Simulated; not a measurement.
# Ta2O7SrLi2, a composed functional: a self-consistent calculation at fixed positions

Program: an electronic-structure code (development build), plane waves with its own PAW datasets. The cell is strained, with displaced atoms. It was generated, and needn't be a real material.

## Input

Lengths are in Å, energies in eV and positions fractional. Keys for the starting density, mixing and convergence are left out.

```yaml
crystal:
  lattice:
    - [-7.6e-05, 3.956857, -3.3e-05]
    - [3.956891, -7.6e-05, 1.4e-05]
    - [1.978375, 1.978467, -9.115872]
  atoms:
    - { symbol: Ta, position: [0.437884, 0.392724, 0.242629] }
    - { symbol: Ta, position: [0.644523, 0.592604, 0.760005] }
    - { symbol: O, position: [0.262955, 0.236021, 0.469409] }
    - { symbol: O, position: [0.744183, 0.7057, 0.557789] }
    - { symbol: O, position: [0.598164, 0.081319, 0.812081] }
    - { symbol: O, position: [0.127292, 0.622248, 0.807901] }
    - { symbol: O, position: [0.411264, 0.905605, 0.223466] }
    - { symbol: O, position: [0.928987, 0.432909, 0.208437] }
    - { symbol: Sr, position: [0.009767, 0.953257, 0.010966] }
    - { symbol: O, position: [0.499286, 0.522495, 0.002458] }
    - { symbol: Li, position: [0.804771, 0.265223, 0.508995] }
    - { symbol: Li, position: [0.233693, 0.749287, 0.486744] }
kpoints:
  mp_grid: { grid: [5, 5, 2], shift: [0.5, 0.5, 0.5] }
magnetization:
  spin_polarized: false
scf:
  occupations: { method: fermi_dirac }
  lower_state_search: "off"
hamiltonian:
  pseudopotentials: { kind: paw }
  xc: { exchange: rpbe, correlation: none }
basis:
  ecutwfc: 420
```

## Result

- Free energy: -27501.7583 eV per cell, -2291.8132 eV per atom (its zero depends on the PAW datasets)
- Energy extrapolated to zero smearing: -27501.7583 eV per cell
- Valence electrons: 84
- k-points at the start of the run: 25
- Spin: not polarised

Electrons near each atom are the smooth valence density's integral over a sphere (radii in Å: Ta 1.40, O 0.95, Sr 1.40, Li 1.40). The spheres may overlap, only waves up to 11 Å⁻¹ are summed, and the values aren't ionic charges.

| Atom | Electrons |
|---|---|
| Ta 1 | 11.59 |
| Ta 2 | 11.71 |
| O 3 | 5.71 |
| O 4 | 5.81 |
| O 5 | 5.78 |
| O 6 | 5.78 |
| O 7 | 5.81 |
| O 8 | 5.83 |
| Sr 9 | 8.10 |
| O 10 | 5.72 |
| Li 11 | 3.77 |
| Li 12 | 3.57 |

Long-wave Fourier components of the smooth valence density, as its integral over the cell times exp(-iG·r), in electrons:

| h k l | d, Å | Re | Im |
|---|---|---|---|
| 0 0 1 | 9.116 | 6.15 | -0.33 |
| 0 0 2 | 4.558 | -9.80 | 0.70 |
| 0 1 0 | 3.867 | -13.3 | 3.48 |
| 0 1 1 | 3.867 | -11.2 | 2.87 |
| 1 0 1 | 3.867 | -12.5 | 1.72 |
| 1 0 0 | 3.867 | -11.7 | 1.53 |
| 0 1 -1 | 3.316 | 11.1 | 3.12 |
| 1 0 2 | 3.316 | 17.0 | -4.87 |
| 0 1 2 | 3.316 | 13.4 | 1.89 |
| 1 0 -1 | 3.316 | 10.6 | -1.10 |
| 0 0 3 | 3.039 | -16.3 | 3.58 |
| 1 -1 0 | 2.798 | 7.28 | -5.34 |
| 1 1 1 | 2.798 | 8.49 | 2.96 |
| 1 0 3 | 2.681 | 0.04 | -1.66 |

This state isn't known to be the ground state.
